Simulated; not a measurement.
# SrFe2As2, PBE: a self-consistent calculation at fixed positions

Program: an electronic-structure code (development build), plane waves with its own PAW datasets. The cell is strained, with displaced atoms. It was generated, and needn't be a real material.

## Input

Lengths are in Å, energies in eV and positions fractional. Keys for the starting density, mixing and convergence are left out.

```yaml
crystal:
  lattice:
    - [-0.001733, 3.880225, 0.00167]
    - [3.8615, -0.001733, -0.000949]
    - [1.931378, 1.936616, -6.108993]
  atoms:
    - { symbol: Sr, position: [0.998836, 0.026519, 0.939081] }
    - { symbol: Fe, position: [0.229912, 0.7975, 0.446776] }
    - { symbol: Fe, position: [0.690981, 0.248471, 0.499261] }
    - { symbol: As, position: [0.388817, 0.419236, 0.257801] }
    - { symbol: As, position: [0.615587, 0.65135, 0.740514] }
kpoints:
  mp_grid: { grid: [5, 5, 3], shift: [0.0, 0.5, 0.0] }
magnetization:
  spin_polarized: false
scf:
  occupations: { method: fermi_dirac }
  lower_state_search: "off"
hamiltonian:
  pseudopotentials: { kind: paw }
  xc: pbe
basis:
  ecutwfc: 420
```

## Result

- Free energy: -22218.7032 eV per cell, -4443.7406 eV per atom (its zero depends on the PAW datasets)
- Energy extrapolated to zero smearing: -22218.5969 eV per cell
- Valence electrons: 72
- k-points at the start of the run: 38
- Spin: not polarised

Electrons near each atom are the smooth valence density's integral over a sphere (radii in Å: Sr 1.40, Fe 1.40, As 1.40). The spheres may overlap, only waves up to 11 Å⁻¹ are summed, and the values aren't ionic charges.

| Atom | Electrons |
|---|---|
| Sr 1 | 8.13 |
| Fe 2 | 15.88 |
| Fe 3 | 15.89 |
| As 4 | 14.52 |
| As 5 | 14.30 |

Long-wave Fourier components of the smooth valence density, as its integral over the cell times exp(-iG·r), in electrons:

| h k l | d, Å | Re | Im |
|---|---|---|---|
| 0 0 1 | 6.109 | -22.6 | -1.90 |
| 1 0 0 | 3.699 | -14.5 | -0.48 |
| 1 0 1 | 3.697 | -9.54 | 1.87 |
| 0 1 1 | 3.683 | -7.93 | 4.28 |
| 0 1 0 | 3.682 | -6.94 | 2.22 |
| 0 0 2 | 3.055 | 3.65 | 10.4 |
| 1 0 -1 | 2.811 | 23.5 | -1.29 |
| 1 0 2 | 2.808 | 22.6 | 5.41 |
| 0 1 2 | 2.803 | 14.9 | -1.67 |
| 0 1 -1 | 2.802 | 10.2 | -3.09 |
| 1 -1 0 | 2.738 | 2.57 | -3.69 |
| 1 1 1 | 2.736 | 1.40 | -9.21 |
| 1 -1 -1 | 2.500 | 22.5 | 3.60 |
| 1 -1 1 | 2.498 | 18.7 | 12.2 |

This state isn't known to be the ground state.
